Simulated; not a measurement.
# As2Zr2Be2, a composed functional: a self-consistent calculation at fixed positions

Program: an electronic-structure code (development build), plane waves with its own PAW datasets. The cell is a known structure type with other elements put in, at an estimated volume, with no exact symmetry. It was generated, and needn't be a real material.

## Input

Lengths are in Å, energies in eV and positions fractional. Keys for the starting density, mixing and convergence are left out.

```yaml
crystal:
  lattice:
    - [3.95638147, -0.0119068, -0.01714503]
    - [-0.0119068, 3.96929317, -0.025169]
    - [-0.02844099, -0.0417508, 6.60103817]
  atoms:
    - { symbol: As, position: [0.995453, 0.499056, 0.775372] }
    - { symbol: As, position: [0.480981, 0.002754, 0.213106] }
    - { symbol: Zr, position: [0.978506, 0.506581, 0.358102] }
    - { symbol: Zr, position: [0.50024, 0.002872, 0.64061] }
    - { symbol: Be, position: [0.996956, 0.994474, 0.008525] }
    - { symbol: Be, position: [0.491262, 0.495433, 0.00281] }
kpoints:
  mp_grid: { grid: [5, 5, 3], shift: [0.0, 0.5, 0.5] }
magnetization:
  spin_polarized: false
scf:
  occupations: { method: fermi_dirac }
  lower_state_search: "off"
hamiltonian:
  pseudopotentials: { kind: paw }
  xc: { exchange: r2scan, correlation: pbe }
basis:
  ecutwfc: 500
```

## Result

- Free energy: -18305.8219 eV per cell, -3050.9703 eV per atom (its zero depends on the PAW datasets)
- Energy extrapolated to zero smearing: -18305.7423 eV per cell
- Valence electrons: 58
- k-points at the start of the run: 38
- Spin: not polarised

Electrons near each atom are the smooth valence density's integral over a sphere (radii in Å: As 1.40, Zr 1.40, Be 1.31). The spheres may overlap, only waves up to 11 Å⁻¹ are summed, and the values aren't ionic charges.

| Atom | Electrons |
|---|---|
| As 1 | 14.30 |
| As 2 | 14.33 |
| Zr 3 | 9.94 |
| Zr 4 | 9.92 |
| Be 5 | 1.78 |
| Be 6 | 1.76 |

Long-wave Fourier components of the smooth valence density, as its integral over the cell times exp(-iG·r), in electrons:

| h k l | d, Å | Re | Im |
|---|---|---|---|
| 0 0 1 | 6.601 | -4.50 | 0.02 |
| 0 1 0 | 3.969 | -0.04 | -0.08 |
| 1 0 0 | 3.956 | 0.05 | -0.02 |
| 0 1 -1 | 3.421 | 0.52 | 10.8 |
| 1 0 -1 | 3.406 | 0.20 | -11.7 |
| 0 1 1 | 3.382 | 0.92 | -11.1 |
| 1 0 1 | 3.380 | -1.53 | 9.96 |
| 0 0 2 | 3.300 | -20.8 | -1.59 |
| 1 -1 0 | 2.811 | -29.1 | -2.60 |
| 1 1 0 | 2.793 | -29.1 | -1.65 |
| 1 -1 1 | 2.588 | 1.51 | -0.01 |
| 1 1 -1 | 2.587 | 4.18 | 0.18 |
| 1 -1 -1 | 2.583 | 4.72 | 0.51 |
| 1 1 1 | 2.559 | 2.00 | -0.17 |

This state isn't known to be the ground state.
